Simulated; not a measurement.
# Cs2Sm2Bi2Se6, a composed functional: a self-consistent calculation at fixed positions

Program: an electronic-structure code (development build), plane waves with its own PAW datasets. The cell is a known structure type with other elements put in, at an estimated volume. It was generated, and needn't be a real material.

## Input

Lengths are in Å, energies in eV and positions fractional. Keys for the starting density, mixing and convergence are left out.

```yaml
crystal:
  lattice:
    - [4.308798, 0.0, 0.0]
    - [2.154399, -7.965618, 0.0]
    - [0.0, 0.0, -11.18036]
  atoms:
    - { symbol: Cs, position: [0.74314, 0.51372, 0.75] }
    - { symbol: Cs, position: [0.25686, 0.48628, 0.25] }
    - { symbol: Sm, position: [0.0, 0.0, 0.0] }
    - { symbol: Sm, position: [0.0, 0.0, 0.5] }
    - { symbol: Bi, position: [0.45454, 0.09092, 0.75] }
    - { symbol: Bi, position: [0.54546, 0.90908, 0.25] }
    - { symbol: Se, position: [0.37724, 0.24552, 0.95436] }
    - { symbol: Se, position: [0.62276, 0.75448, 0.45436] }
    - { symbol: Se, position: [0.62276, 0.75448, 0.04564] }
    - { symbol: Se, position: [0.37724, 0.24552, 0.54564] }
    - { symbol: Se, position: [0.06078, 0.87844, 0.75] }
    - { symbol: Se, position: [0.93922, 0.12156, 0.25] }
kpoints:
  mp_grid: { grid: [4, 3, 2], shift: [0.5, 0.5, 0.0] }
magnetization:
  spin_polarized: false
scf:
  occupations: { method: fermi_dirac }
  lower_state_search: "off"
hamiltonian:
  pseudopotentials: { kind: paw }
  xc: { exchange: rpw86, correlation: lyp }
basis:
  ecutwfc: 420
```

## Result

- Free energy: -85990.0685 eV per cell, -7165.8390 eV per atom (its zero depends on the PAW datasets)
- Energy extrapolated to zero smearing: -85989.8550 eV per cell
- Valence electrons: 176
- k-points at the start of the run: 12
- Spin: not polarised

Electrons near each atom are the smooth valence density's integral over a sphere (radii in Å: Cs 1.40, Sm 1.40, Bi 1.40, Se 1.40). The spheres may overlap, only waves up to 11 Å⁻¹ are summed, and the values aren't ionic charges.

| Atom | Electrons |
|---|---|
| Cs 1 | 6.68 |
| Cs 2 | 6.68 |
| Sm 3 | 13.74 |
| Sm 4 | 13.74 |
| Bi 5 | 12.99 |
| Bi 6 | 12.99 |
| Se 7 | 15.14 |
| Se 8 | 15.14 |
| Se 9 | 15.14 |
| Se 10 | 15.14 |
| Se 11 | 15.17 |
| Se 12 | 15.17 |

Long-wave Fourier components of the smooth valence density, as its integral over the cell times exp(-iG·r), in electrons:

| h k l | d, Å | Re | Im |
|---|---|---|---|
| 0 1 0 | 7.966 | 59.6 | 0.00 |
| 0 1 1 | 6.487 | 8.85 | 0.00 |
| 0 1 -1 | 6.487 | -8.85 | 0.00 |
| 0 0 2 | 5.590 | 8.87 | 0.00 |
| 0 1 2 | 4.576 | -2.38 | 0.00 |
| 0 1 -2 | 4.576 | -2.38 | 0.00 |
| 1 0 0 | 4.159 | -11.2 | 0.00 |
| 1 1 0 | 4.159 | -11.2 | 0.00 |
| 0 2 0 | 3.983 | -10.7 | 0.00 |
| 1 0 1 | 3.898 | 16.0 | 0.00 |
| 1 0 -1 | 3.898 | -16.0 | 0.00 |
| 1 1 1 | 3.898 | -15.9 | 0.00 |
| 1 1 -1 | 3.898 | 15.9 | 0.00 |
| 0 2 1 | 3.752 | -5.10 | 0.00 |

This state isn't known to be the ground state.
